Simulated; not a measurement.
# La4S8Cu4, a composed functional: a self-consistent calculation at fixed positions

Program: an electronic-structure code (development build), plane waves with its own PAW datasets. The cell is strained, with displaced atoms. It was generated, and needn't be a real material.

## Input

Lengths are in Å, energies in eV and positions fractional. Keys for the starting density, mixing and convergence are left out.

```yaml
crystal:
  lattice:
    - [6.69071, 0.031133, 0.015227]
    - [0.034387, 7.248505, -0.033962]
    - [-1.047602, -0.03675, 6.791247]
  atoms:
    - { symbol: La, position: [0.803346, 0.051595, 0.198993] }
    - { symbol: La, position: [0.192152, 0.557509, 0.301755] }
    - { symbol: La, position: [0.194827, 0.94931, 0.801298] }
    - { symbol: La, position: [0.812322, 0.448981, 0.695958] }
    - { symbol: S, position: [0.41274, 0.622816, 0.725401] }
    - { symbol: S, position: [0.578332, 0.123855, 0.78087] }
    - { symbol: S, position: [0.582229, 0.384595, 0.279241] }
    - { symbol: S, position: [0.414773, 0.883201, 0.217072] }
    - { symbol: Cu, position: [0.412316, 0.15264, 0.442204] }
    - { symbol: Cu, position: [0.585409, 0.649959, 0.062136] }
    - { symbol: Cu, position: [0.587757, 0.84844, 0.56789] }
    - { symbol: Cu, position: [0.412073, 0.346586, 0.934032] }
    - { symbol: S, position: [0.083119, 0.224058, 0.511288] }
    - { symbol: S, position: [0.921515, 0.727465, 0.004164] }
    - { symbol: S, position: [0.912867, 0.76695, 0.494706] }
    - { symbol: S, position: [0.088307, 0.272615, 0.000959] }
kpoints:
  mp_grid: { grid: [3, 3, 3], shift: [0.0, 0.0, 0.0] }
magnetization:
  spin_polarized: false
scf:
  occupations: { method: fermi_dirac }
  lower_state_search: "off"
hamiltonian:
  pseudopotentials: { kind: paw }
  xc: { exchange: { slater: 0.76, rpw86: 0.24 }, correlation: lyp }
basis:
  ecutwfc: 420
```

## Result

- Free energy: -57505.0043 eV per cell, -3594.0628 eV per atom (its zero depends on the PAW datasets)
- Energy extrapolated to zero smearing: -57505.0040 eV per cell
- Valence electrons: 168
- k-points at the start of the run: 14
- Spin: not polarised

Electrons near each atom are the smooth valence density's integral over a sphere (radii in Å: La 1.40, S 1.32, Cu 1.40). The spheres may overlap, only waves up to 11 Å⁻¹ are summed, and the values aren't ionic charges.

| Atom | Electrons |
|---|---|
| La 1 | 8.17 |
| La 2 | 8.18 |
| La 3 | 8.21 |
| La 4 | 8.18 |
| S 5 | 5.40 |
| S 6 | 5.42 |
| S 7 | 5.39 |
| S 8 | 5.39 |
| Cu 9 | 18.59 |
| Cu 10 | 18.61 |
| Cu 11 | 18.58 |
| Cu 12 | 18.66 |
| S 13 | 5.41 |
| S 14 | 5.42 |
| S 15 | 5.42 |
| S 16 | 5.41 |

Long-wave Fourier components of the smooth valence density, as its integral over the cell times exp(-iG·r), in electrons:

| h k l | d, Å | Re | Im |
|---|---|---|---|
| 0 1 0 | 7.248 | -0.09 | 0.05 |
| 0 0 1 | 6.793 | 0.07 | 1.47 |
| 1 0 0 | 6.615 | -48.8 | -0.80 |
| 1 0 -1 | 5.141 | -1.20 | 0.43 |
| 0 1 -1 | 4.980 | -28.6 | -0.23 |
| 0 1 1 | 4.934 | -26.6 | 0.83 |
| 1 1 0 | 4.905 | -23.5 | 0.14 |
| 1 -1 0 | 4.867 | 22.8 | -0.64 |
| 1 0 1 | 4.419 | 0.28 | -1.31 |
| 1 1 -1 | 4.220 | 20.9 | 1.37 |
| 1 -1 -1 | 4.167 | 21.3 | 0.26 |
| 1 -1 1 | 3.775 | 33.2 | 0.68 |
| 1 1 1 | 3.772 | 34.3 | -1.47 |
| 0 2 0 | 3.624 | -16.8 | -0.95 |

This state isn't known to be the ground state.
